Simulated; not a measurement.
# Sc6RhTe2, PBE: a self-consistent calculation at fixed positions

Program: an electronic-structure code (development build), plane waves with its own PAW datasets. The cell matches entry 4344167 of the Crystallography Open Database, at 1.004 times its volume per atom.

## Input

Lengths are in Å, energies in eV and positions fractional. Keys for the starting density, mixing and convergence are left out.

```yaml
crystal:
  lattice:
    - [3.864475, 6.693463, 0.0]
    - [-3.864475, 6.693463, 0.0]
    - [0.0, 0.0, 3.843345]
  atoms:
    - { symbol: Sc, position: [0.242, 0.758, 0.0] }
    - { symbol: Sc, position: [0.758, 0.0, 0.0] }
    - { symbol: Sc, position: [0.0, 0.242, 0.0] }
    - { symbol: Sc, position: [0.6068, 0.3932, 0.5] }
    - { symbol: Sc, position: [0.3932, 0.0, 0.5] }
    - { symbol: Sc, position: [1.0, 0.6068, 0.5] }
    - { symbol: Rh, position: [0.0, 0.0, 0.5] }
    - { symbol: Te, position: [0.3333, 0.3334, 0.0] }
    - { symbol: Te, position: [0.6667, 0.6666, 0.0] }
kpoints:
  mp_grid: { grid: [3, 3, 5], shift: [0.0, 0.0, 0.0] }
magnetization:
  spin_polarized: false
scf:
  occupations: { method: fermi_dirac }
  lower_state_search: "off"
hamiltonian:
  pseudopotentials: { kind: paw }
  xc: pbe
basis:
  ecutwfc: 420
```

## Result

- Free energy: -33184.9354 eV per cell, -3687.2150 eV per atom (its zero depends on the PAW datasets)
- Energy extrapolated to zero smearing: -33184.7538 eV per cell
- Valence electrons: 115
- k-points at the start of the run: 12
- Spin: not polarised

Electrons near each atom are the smooth valence density's integral over a sphere (radii in Å: Sc 1.40, Rh 1.40, Te 1.40). The spheres may overlap, only waves up to 11 Å⁻¹ are summed, and the values aren't ionic charges.

| Atom | Electrons |
|---|---|
| Sc 1 | 9.62 |
| Sc 2 | 9.62 |
| Sc 3 | 9.62 |
| Sc 4 | 9.49 |
| Sc 5 | 9.49 |
| Sc 6 | 9.49 |
| Rh 7 | 16.37 |
| Te 8 | 14.27 |
| Te 9 | 14.27 |

Long-wave Fourier components of the smooth valence density, as its integral over the cell times exp(-iG·r), in electrons:

| h k l | d, Å | Re | Im |
|---|---|---|---|
| 0 1 0 | 6.694 | 6.54 | 0.00 |
| 1 0 0 | 6.694 | 6.55 | 0.00 |
| 1 1 0 | 6.694 | 6.55 | 0.00 |
| 1 2 0 | 3.865 | 18.4 | -2.43 |
| 1 -1 0 | 3.865 | 18.4 | -2.43 |
| 2 1 0 | 3.865 | 18.4 | 2.43 |
| 0 0 1 | 3.843 | 9.69 | 0.00 |
| 0 2 0 | 3.347 | 4.48 | 0.00 |
| 2 0 0 | 3.347 | 4.45 | 0.00 |
| 2 2 0 | 3.347 | 4.45 | 0.00 |
| 0 1 1 | 3.333 | -10.4 | 0.00 |
| 0 1 -1 | 3.333 | -10.4 | 0.00 |
| 1 0 1 | 3.333 | -10.4 | 0.00 |
| 1 0 -1 | 3.333 | -10.4 | 0.00 |

This state isn't known to be the ground state.
